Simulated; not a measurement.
# Nd2Ni4, a composed functional: a self-consistent calculation at fixed positions

Program: an electronic-structure code (development build), plane waves with its own PAW datasets. The cell is a known structure type with other elements put in, at an estimated volume. It was generated, and needn't be a real material.

## Input

Lengths are in Å, energies in eV and positions fractional. Keys for the starting density, mixing and convergence are left out.

```yaml
crystal:
  lattice:
    - [0.0, 3.669687, 3.669687]
    - [3.669687, 0.0, 3.669687]
    - [3.669687, 3.669687, 0.0]
  atoms:
    - { symbol: Nd, position: [0.0, 0.0, 0.0] }
    - { symbol: Nd, position: [0.25, 0.25, 0.25] }
    - { symbol: Ni, position: [0.625, 0.625, 0.625] }
    - { symbol: Ni, position: [0.125, 0.625, 0.625] }
    - { symbol: Ni, position: [0.625, 0.625, 0.125] }
    - { symbol: Ni, position: [0.625, 0.125, 0.625] }
kpoints:
  mp_grid: { grid: [4, 4, 4], shift: [0.0, 0.0, 0.0] }
magnetization:
  spin_polarized: false
scf:
  occupations: { method: fermi_dirac, width: 0.0316 }
  lower_state_search: "off"
hamiltonian:
  pseudopotentials: { kind: paw }
  xc: { exchange: rpw86, correlation: lyp }
basis:
  ecutwfc: 420
```

## Result

- Free energy: -38237.2021 eV per cell, -6372.8670 eV per atom (its zero depends on the PAW datasets)
- Energy extrapolated to zero smearing: -38237.1554 eV per cell
- Valence electrons: 100
- k-points at the start of the run: 8
- Spin: not polarised

Electrons near each atom are the smooth valence density's integral over a sphere (radii in Å: Nd 1.40, Ni 1.38). The spheres may overlap, only waves up to 11 Å⁻¹ are summed, and the values aren't ionic charges.

| Atom | Electrons |
|---|---|
| Nd 1 | 11.75 |
| Nd 2 | 11.75 |
| Ni 3 | 17.67 |
| Ni 4 | 17.67 |
| Ni 5 | 17.67 |
| Ni 6 | 17.67 |

Long-wave Fourier components of the smooth valence density, as its integral over the cell times exp(-iG·r), in electrons:

| h k l | d, Å | Re | Im |
|---|---|---|---|
| 0 0 1 | 4.237 | -12.7 | 12.7 |
| 0 1 0 | 4.237 | -12.7 | 12.7 |
| 1 0 0 | 4.237 | -12.7 | 12.7 |
| 1 1 1 | 4.237 | -12.7 | -12.7 |
| 0 1 -1 | 2.595 | 10.6 | 0.00 |
| 1 0 -1 | 2.595 | 10.6 | 0.00 |
| 1 1 2 | 2.595 | 10.6 | 0.00 |
| 1 2 1 | 2.595 | 10.6 | 0.00 |
| 1 -1 0 | 2.595 | 10.6 | 0.00 |
| 2 1 1 | 2.595 | 10.6 | 0.00 |
| 0 1 2 | 2.213 | 20.0 | 20.0 |
| 0 2 1 | 2.213 | 20.0 | 20.0 |
| 1 0 2 | 2.213 | 20.0 | 20.0 |
| 1 1 -1 | 2.213 | 20.0 | -20.0 |

This state isn't known to be the ground state.
